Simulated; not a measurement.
# Si4Hf4N4, a composed functional: a self-consistent calculation at fixed positions

Program: an electronic-structure code (development build), plane waves with its own PAW datasets. The cell is a known structure type with other elements put in, at an estimated volume. It was generated, and needn't be a real material.

## Input

Lengths are in Å, energies in eV and positions fractional. Keys for the starting density, mixing and convergence are left out.

```yaml
crystal:
  lattice:
    - [6.282709, 0.0, 0.0]
    - [0.0, 3.725112, 0.0]
    - [0.0, 0.0, 7.200797]
  atoms:
    - { symbol: Si, position: [0.7573, 0.25, 0.6223] }
    - { symbol: Si, position: [0.7427, 0.75, 0.1223] }
    - { symbol: Si, position: [0.2573, 0.25, 0.8777] }
    - { symbol: Si, position: [0.2427, 0.75, 0.3777] }
    - { symbol: Hf, position: [0.0257, 0.25, 0.1779] }
    - { symbol: Hf, position: [0.4743, 0.75, 0.6779] }
    - { symbol: Hf, position: [0.5257, 0.25, 0.3221] }
    - { symbol: Hf, position: [0.9743, 0.75, 0.8221] }
    - { symbol: "N", position: [0.1448, 0.25, 0.5631] }
    - { symbol: "N", position: [0.3552, 0.75, 0.0631] }
    - { symbol: "N", position: [0.6448, 0.25, 0.9369] }
    - { symbol: "N", position: [0.8552, 0.75, 0.4369] }
kpoints:
  mp_grid: { grid: [3, 5, 3], shift: [0.5, 0.5, 0.0] }
magnetization:
  spin_polarized: false
scf:
  occupations: { method: fermi_dirac }
  lower_state_search: "off"
hamiltonian:
  pseudopotentials: { kind: paw }
  xc: { exchange: { rpbe: 0.62, rpw86: 0.38 }, correlation: pbe }
basis:
  ecutwfc: 420
```

## Result

- Free energy: -67132.9533 eV per cell, -5594.4128 eV per atom (its zero depends on the PAW datasets)
- Energy extrapolated to zero smearing: -67132.8315 eV per cell
- Valence electrons: 140
- k-points at the start of the run: 12
- Spin: not polarised

Electrons near each atom are the smooth valence density's integral over a sphere (radii in Å: Si 1.40, Hf 1.40, N 1.02). The spheres may overlap, only waves up to 11 Å⁻¹ are summed, and the values aren't ionic charges.

| Atom | Electrons |
|---|---|
| Si 1 | 3.60 |
| Si 2 | 3.60 |
| Si 3 | 3.60 |
| Si 4 | 3.60 |
| Hf 5 | 24.11 |
| Hf 6 | 24.11 |
| Hf 7 | 24.11 |
| Hf 8 | 24.11 |
| N 9 | 4.49 |
| N 10 | 4.49 |
| N 11 | 4.49 |
| N 12 | 4.49 |

Long-wave Fourier components of the smooth valence density, as its integral over the cell times exp(-iG·r), in electrons:

| h k l | d, Å | Re | Im |
|---|---|---|---|
| 1 0 1 | 4.734 | 27.6 | 0.00 |
| 1 0 -1 | 4.734 | 27.6 | 0.00 |
| 0 0 2 | 3.600 | -36.9 | 0.00 |
| 0 1 1 | 3.309 | -57.0 | 0.00 |
| 0 1 -1 | 3.309 | 57.0 | 0.00 |
| 2 0 0 | 3.141 | 59.6 | 0.00 |
| 1 0 2 | 3.124 | -11.8 | 0.00 |
| 1 0 -2 | 3.124 | 11.8 | 0.00 |
| 1 1 1 | 2.928 | 1.94 | 0.00 |
| 1 1 -1 | 2.928 | 1.94 | 0.00 |
| 1 -1 1 | 2.928 | -1.94 | 0.00 |
| 1 -1 -1 | 2.928 | -1.94 | 0.00 |
| 2 0 1 | 2.879 | -14.7 | 0.00 |
| 2 0 -1 | 2.879 | 14.7 | 0.00 |

This state isn't known to be the ground state.
